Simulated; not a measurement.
# Sr2CdPb, PBE: a self-consistent calculation at fixed positions

Program: an electronic-structure code (development build), plane waves with its own PAW datasets. The cell is a known structure type with other elements put in, then strained and with its atoms displaced. It was generated, and needn't be a real material.

## Input

Lengths are in Å, energies in eV and positions fractional. Keys for the starting density, mixing and convergence are left out.

```yaml
crystal:
  lattice:
    - [-0.014646, 3.976398, 4.017253]
    - [4.080167, 0.022316, 3.980291]
    - [4.204667, 4.063936, -0.102184]
  atoms:
    - { symbol: Sr, position: [0.495845, 0.47425, 0.524899] }
    - { symbol: Cd, position: [0.746645, 0.782332, 0.720623] }
    - { symbol: Pb, position: [0.05635, 0.964352, 0.962857] }
    - { symbol: Sr, position: [0.259996, 0.206999, 0.259537] }
kpoints:
  mp_grid: { grid: [4, 4, 4], shift: [0.5, 0.5, 0.5] }
magnetization:
  spin_polarized: false
scf:
  occupations: { method: fermi_dirac }
  lower_state_search: "off"
hamiltonian:
  pseudopotentials: { kind: paw }
  xc: pbe
basis:
  ecutwfc: 420
```

## Result

- Free energy: -27249.8592 eV per cell, -6812.4648 eV per atom (its zero depends on the PAW datasets)
- Energy extrapolated to zero smearing: -27249.8123 eV per cell
- Valence electrons: 54
- k-points at the start of the run: 32
- Spin: not polarised

Electrons near each atom are the smooth valence density's integral over a sphere (radii in Å: Sr 1.40, Cd 1.40, Pb 1.40). The spheres may overlap, only waves up to 11 Å⁻¹ are summed, and the values aren't ionic charges.

| Atom | Electrons |
|---|---|
| Sr 1 | 8.05 |
| Cd 2 | 18.68 |
| Pb 3 | 12.04 |
| Sr 4 | 8.06 |

Long-wave Fourier components of the smooth valence density, as its integral over the cell times exp(-iG·r), in electrons:

| h k l | d, Å | Re | Im |
|---|---|---|---|
| 0 0 1 | 4.818 | 0.09 | 13.3 |
| 1 0 0 | 4.681 | 2.41 | 6.12 |
| 1 1 1 | 4.660 | 2.82 | -9.18 |
| 0 1 0 | 4.628 | 8.84 | 11.1 |
| 0 1 1 | 4.147 | -7.04 | 3.36 |
| 1 1 0 | 4.048 | -5.94 | 1.52 |
| 1 0 1 | 4.008 | -5.91 | -4.44 |
| 1 0 -1 | 2.946 | 28.1 | -5.41 |
| 1 1 2 | 2.921 | 28.6 | 4.68 |
| 0 1 -1 | 2.870 | 27.3 | -2.25 |
| 1 2 1 | 2.849 | 27.4 | 2.22 |
| 1 -1 0 | 2.844 | 26.8 | -2.93 |
| 2 1 1 | 2.826 | 28.2 | -0.81 |
| 0 1 2 | 2.534 | 2.41 | -3.56 |

This state isn't known to be the ground state.
